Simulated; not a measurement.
# B2PrOs2, PBE: a self-consistent calculation at fixed positions

Program: an electronic-structure code (development build), plane waves with its own PAW datasets. The cell is a known structure type with other elements put in, then strained and with its atoms displaced. It was generated, and needn't be a real material.

## Input

Lengths are in Å, energies in eV and positions fractional. Keys for the starting density, mixing and convergence are left out.

```yaml
crystal:
  lattice:
    - [-0.002844, 3.698358, -0.001014]
    - [3.754812, -0.002844, -0.051761]
    - [1.936583, 1.848944, -4.490395]
  atoms:
    - { symbol: B, position: [0.441027, 0.370096, 0.234164] }
    - { symbol: B, position: [0.537793, 0.563584, 0.843384] }
    - { symbol: Pr, position: [0.9931, 0.030001, 0.019052] }
    - { symbol: Os, position: [0.721765, 0.224446, 0.537818] }
    - { symbol: Os, position: [0.255519, 0.813803, 0.468251] }
kpoints:
  mp_grid: { grid: [5, 5, 4], shift: [0.5, 0.5, 0.5] }
magnetization:
  spin_polarized: false
scf:
  occupations: { method: fermi_dirac }
  lower_state_search: "off"
hamiltonian:
  pseudopotentials: { kind: paw }
  xc: pbe
basis:
  ecutwfc: 420
```

## Result

- Free energy: -30014.6489 eV per cell, -6002.9298 eV per atom (its zero depends on the PAW datasets)
- Energy extrapolated to zero smearing: -30014.5226 eV per cell
- Valence electrons: 51
- k-points at the start of the run: 50
- Spin: not polarised

Electrons near each atom are the smooth valence density's integral over a sphere (radii in Å: B 1.15, Pr 1.40, Os 1.40). The spheres may overlap, only waves up to 11 Å⁻¹ are summed, and the values aren't ionic charges.

| Atom | Electrons |
|---|---|
| B 1 | 3.49 |
| B 2 | 2.99 |
| Pr 3 | 10.94 |
| Os 4 | 15.40 |
| Os 5 | 15.50 |

Long-wave Fourier components of the smooth valence density, as its integral over the cell times exp(-iG·r), in electrons:

| h k l | d, Å | Re | Im |
|---|---|---|---|
| 0 0 1 | 4.463 | -13.9 | -0.97 |
| 0 1 1 | 3.494 | 2.45 | -1.84 |
| 0 1 0 | 3.427 | 9.65 | -2.56 |
| 1 0 1 | 3.417 | 2.39 | -0.27 |
| 1 0 0 | 3.416 | 1.27 | -0.08 |
| 1 -1 0 | 2.636 | -8.68 | -2.30 |
| 1 1 1 | 2.632 | -8.97 | -0.06 |
| 0 1 2 | 2.363 | 1.62 | -1.25 |
| 1 0 2 | 2.319 | 8.47 | -0.88 |
| 1 0 -1 | 2.317 | 7.46 | 0.88 |
| 0 1 -1 | 2.301 | -2.53 | 0.59 |
| 1 -1 -1 | 2.289 | 16.7 | 3.98 |
| 1 1 2 | 2.287 | 15.9 | -2.43 |
| 1 -1 1 | 2.252 | 14.6 | 2.33 |

This state isn't known to be the ground state.
